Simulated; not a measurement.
# K2Tb2S4, PBE +U: a self-consistent calculation at fixed positions

Program: an electronic-structure code (development build), plane waves with its own PAW datasets. The cell matches entry 2020011 of the Crystallography Open Database, at 1.037 times its volume per atom.

## Input

Lengths are in Å, energies in eV and positions fractional. Keys for the starting density, mixing and convergence are left out.

```yaml
crystal:
  lattice:
    - [4.10151927, 2.3680168, 14.76721026]
    - [-2.05075963, 1.1840084, 7.38360513]
    - [0.0, -2.3680168, 7.38360513]
  atoms:
    - { symbol: K, position: [0.0, 0.0, 0.0] }
    - { symbol: K, position: [0.5, 0.0, 0.0] }
    - { symbol: Tb, position: [0.25, 0.5, 0.5] }
    - { symbol: Tb, position: [0.75, 0.5, 0.5] }
    - { symbol: S, position: [0.117315, 0.23463, 0.23463] }
    - { symbol: S, position: [0.617315, 0.23463, 0.23463] }
    - { symbol: S, position: [0.382685, 0.76537, 0.76537] }
    - { symbol: S, position: [0.882685, 0.76537, 0.76537] }
kpoints:
  mp_grid: { grid: [3, 5, 5], shift: [0.5, 0.5, 0.5] }
magnetization:
  spin_polarized: true
scf:
  occupations: { method: fermi_dirac }
hamiltonian:
  pseudopotentials: { kind: paw }
  xc: pbe
  hubbard:
    projectors: all-electron-ortho-atomic
    sites: [{ species: Tb, l: f, u_eff: 4.8 }]
basis:
  ecutwfc: 420
```

## Result

- Free energy: -26585.7235 eV per cell, -3323.2154 eV per atom (its zero depends on the PAW datasets)
- Energy extrapolated to zero smearing: -26585.7235 eV per cell
- Valence electrons: 80
- k-points at the start of the run: 38 (the crystal's symmetry wasn't imposed)
- Spin: collinear
- Total spin moment of the cell: about 0.0 μB

Electrons near each atom are the smooth valence density's integral over a sphere (radii in Å: K 1.40, Tb 1.40, S 1.32). The spheres may overlap, only waves up to 11 Å⁻¹ are summed, and the values aren't ionic charges. The spin moments are the program's own, from other spheres that don't overlap.

| Atom | Electrons | Spin moment, μB |
|---|---|---|
| K 1 | 7.85 | 0.00 |
| K 2 | 7.85 | 0.00 |
| Tb 3 | 16.61 | -5.98 |
| Tb 4 | 16.61 | 5.98 |
| S 5 | 5.37 | 0.01 |
| S 6 | 5.37 | -0.01 |
| S 7 | 5.37 | 0.01 |
| S 8 | 5.37 | -0.01 |

Long-wave Fourier components of the smooth valence density, as its integral over the cell times exp(-iG·r), in electrons:

| h k l | d, Å | Re | Im |
|---|---|---|---|
| 2 1 1 | 7.384 | -24.4 | 0.00 |
| 4 2 2 | 3.692 | 26.0 | 0.00 |
| 0 0 1 | 3.507 | -12.6 | 0.00 |
| 2 0 0 | 3.507 | -12.6 | 0.00 |
| 0 1 0 | 3.507 | -12.6 | 0.00 |
| 2 1 0 | 3.382 | 23.3 | 0.00 |
| 0 1 1 | 3.382 | 23.3 | 0.00 |
| 2 0 1 | 3.382 | 23.3 | 0.00 |
| 2 1 2 | 2.990 | 42.9 | 0.00 |
| 4 1 1 | 2.990 | 42.9 | 0.00 |
| 2 2 1 | 2.990 | 42.9 | 0.00 |
| 4 2 1 | 2.771 | -7.87 | 0.00 |
| 2 2 2 | 2.771 | -7.87 | 0.00 |
| 4 1 2 | 2.771 | -7.87 | 0.00 |

This state isn't known to be the ground state. An open f shell has many self-consistent states, and a run often ends in a higher one.
